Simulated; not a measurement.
# Pd3Tl3Ce3, PBE: a self-consistent calculation at fixed positions

Program: an electronic-structure code (development build), plane waves with its own PAW datasets. The cell matches entry 1524360 of the Crystallography Open Database, at 0.983 times its volume per atom.

## Input

Lengths are in Å, energies in eV and positions fractional. Keys for the starting density, mixing and convergence are left out.

```yaml
crystal:
  lattice:
    - [7.794038, 0.0, 0.0]
    - [-3.897019, 6.749835, 0.0]
    - [0.0, 0.0, 3.939767]
  atoms:
    - { symbol: Pd, position: [0.0, 0.0, 0.5] }
    - { symbol: Tl, position: [0.245, 0.0, 0.0] }
    - { symbol: Tl, position: [0.755, 0.755, 0.0] }
    - { symbol: Tl, position: [0.0, 0.245, 0.0] }
    - { symbol: Pd, position: [0.3333, 0.6667, 0.0] }
    - { symbol: Pd, position: [0.6667, 0.3333, 0.0] }
    - { symbol: Ce, position: [0.585, 0.0, 0.5] }
    - { symbol: Ce, position: [0.415, 0.415, 0.5] }
    - { symbol: Ce, position: [0.0, 0.585, 0.5] }
kpoints:
  mp_grid: { grid: [3, 3, 5], shift: [0.0, 0.0, 0.0] }
magnetization:
  spin_polarized: false
scf:
  occupations: { method: fermi_dirac }
  lower_state_search: "off"
hamiltonian:
  pseudopotentials: { kind: paw }
  xc: pbe
basis:
  ecutwfc: 420
```

## Result

- Free energy: -74982.9376 eV per cell, -8331.4375 eV per atom (its zero depends on the PAW datasets)
- Energy extrapolated to zero smearing: -74982.6197 eV per cell
- Valence electrons: 129
- k-points at the start of the run: 12
- Spin: not polarised

Electrons near each atom are the smooth valence density's integral over a sphere (radii in Å: Pd 1.40, Tl 1.40, Ce 1.40). The spheres may overlap, only waves up to 11 Å⁻¹ are summed, and the values aren't ionic charges.

| Atom | Electrons |
|---|---|
| Pd 1 | 17.45 |
| Tl 2 | 11.47 |
| Tl 3 | 11.47 |
| Tl 4 | 11.47 |
| Pd 5 | 17.32 |
| Pd 6 | 17.32 |
| Ce 7 | 9.32 |
| Ce 8 | 9.32 |
| Ce 9 | 9.32 |

Long-wave Fourier components of the smooth valence density, as its integral over the cell times exp(-iG·r), in electrons:

| h k l | d, Å | Re | Im |
|---|---|---|---|
| 0 1 0 | 6.750 | 5.02 | 0.00 |
| 1 0 0 | 6.750 | 5.02 | 0.00 |
| 1 -1 0 | 6.750 | 5.00 | 0.00 |
| 0 0 1 | 3.940 | 20.5 | 0.00 |
| 1 1 0 | 3.897 | 25.1 | -4.60 |
| 1 -2 0 | 3.897 | 25.1 | -4.60 |
| 2 -1 0 | 3.897 | 25.1 | 4.60 |
| 0 1 1 | 3.403 | -13.3 | 0.00 |
| 0 1 -1 | 3.403 | -13.3 | 0.00 |
| 1 0 1 | 3.403 | -13.3 | 0.00 |
| 1 0 -1 | 3.403 | -13.3 | 0.00 |
| 1 -1 1 | 3.403 | -13.3 | 0.00 |
| 1 -1 -1 | 3.403 | -13.3 | 0.00 |
| 0 2 0 | 3.375 | 2.93 | 0.00 |

This state isn't known to be the ground state.
